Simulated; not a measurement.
# As2CaZn2, r2SCAN: a self-consistent calculation at fixed positions

Program: an electronic-structure code (development build), plane waves with its own PAW datasets. The cell matches entry 7221219 of the Crystallography Open Database, at 0.980 times its volume per atom.

## Input

Lengths are in Å, energies in eV and positions fractional. Keys for the starting density, mixing and convergence are left out.

```yaml
crystal:
  lattice:
    - [4.134033, 0.0, 0.0]
    - [-2.067017, 3.58018, 0.0]
    - [0.0, 0.0, 6.962896]
  atoms:
    - { symbol: As, position: [0.3333, 0.6667, 0.2583] }
    - { symbol: As, position: [0.6667, 0.3333, 0.7417] }
    - { symbol: Ca, position: [0.0, 0.0, 0.0] }
    - { symbol: Zn, position: [0.3333, 0.6667, 0.6303] }
    - { symbol: Zn, position: [0.6667, 0.3333, 0.3697] }
kpoints:
  mp_grid: { grid: [5, 5, 3], shift: [0.0, 0.0, 0.5] }
magnetization:
  spin_polarized: false
scf:
  occupations: { method: fermi_dirac }
  lower_state_search: "off"
hamiltonian:
  pseudopotentials: { kind: paw }
  xc: r2scan
basis:
  ecutwfc: 500
```

## Result

- Free energy: -18206.1644 eV per cell, -3641.2329 eV per atom (its zero depends on the PAW datasets)
- Energy extrapolated to zero smearing: -18206.1641 eV per cell
- Valence electrons: 64
- k-points at the start of the run: 24
- Spin: not polarised

Electrons near each atom are the smooth valence density's integral over a sphere (radii in Å: As 1.40, Ca 1.40, Zn 1.40). The spheres may overlap, only waves up to 11 Å⁻¹ are summed, and the values aren't ionic charges.

| Atom | Electrons |
|---|---|
| As 1 | 14.36 |
| As 2 | 14.36 |
| Ca 3 | 8.44 |
| Zn 4 | 11.32 |
| Zn 5 | 11.32 |

Long-wave Fourier components of the smooth valence density, as its integral over the cell times exp(-iG·r), in electrons:

| h k l | d, Å | Re | Im |
|---|---|---|---|
| 0 0 1 | 6.963 | -7.90 | 0.00 |
| 1 0 0 | 3.580 | -14.1 | 0.00 |
| 0 1 0 | 3.580 | -14.1 | 0.00 |
| 1 -1 0 | 3.580 | -14.1 | 0.00 |
| 0 0 2 | 3.481 | -17.0 | 0.00 |
| 0 1 1 | 3.184 | 19.5 | 0.00 |
| 0 1 -1 | 3.184 | 5.10 | 0.00 |
| 1 0 1 | 3.184 | 5.10 | 0.00 |
| 1 0 -1 | 3.184 | 19.5 | 0.00 |
| 1 -1 1 | 3.184 | 19.5 | 0.00 |
| 1 -1 -1 | 3.184 | 5.11 | 0.00 |
| 0 1 2 | 2.496 | 25.5 | 0.00 |
| 0 1 -2 | 2.496 | 2.50 | 0.00 |
| 1 0 2 | 2.496 | 2.50 | 0.00 |

This state isn't known to be the ground state.
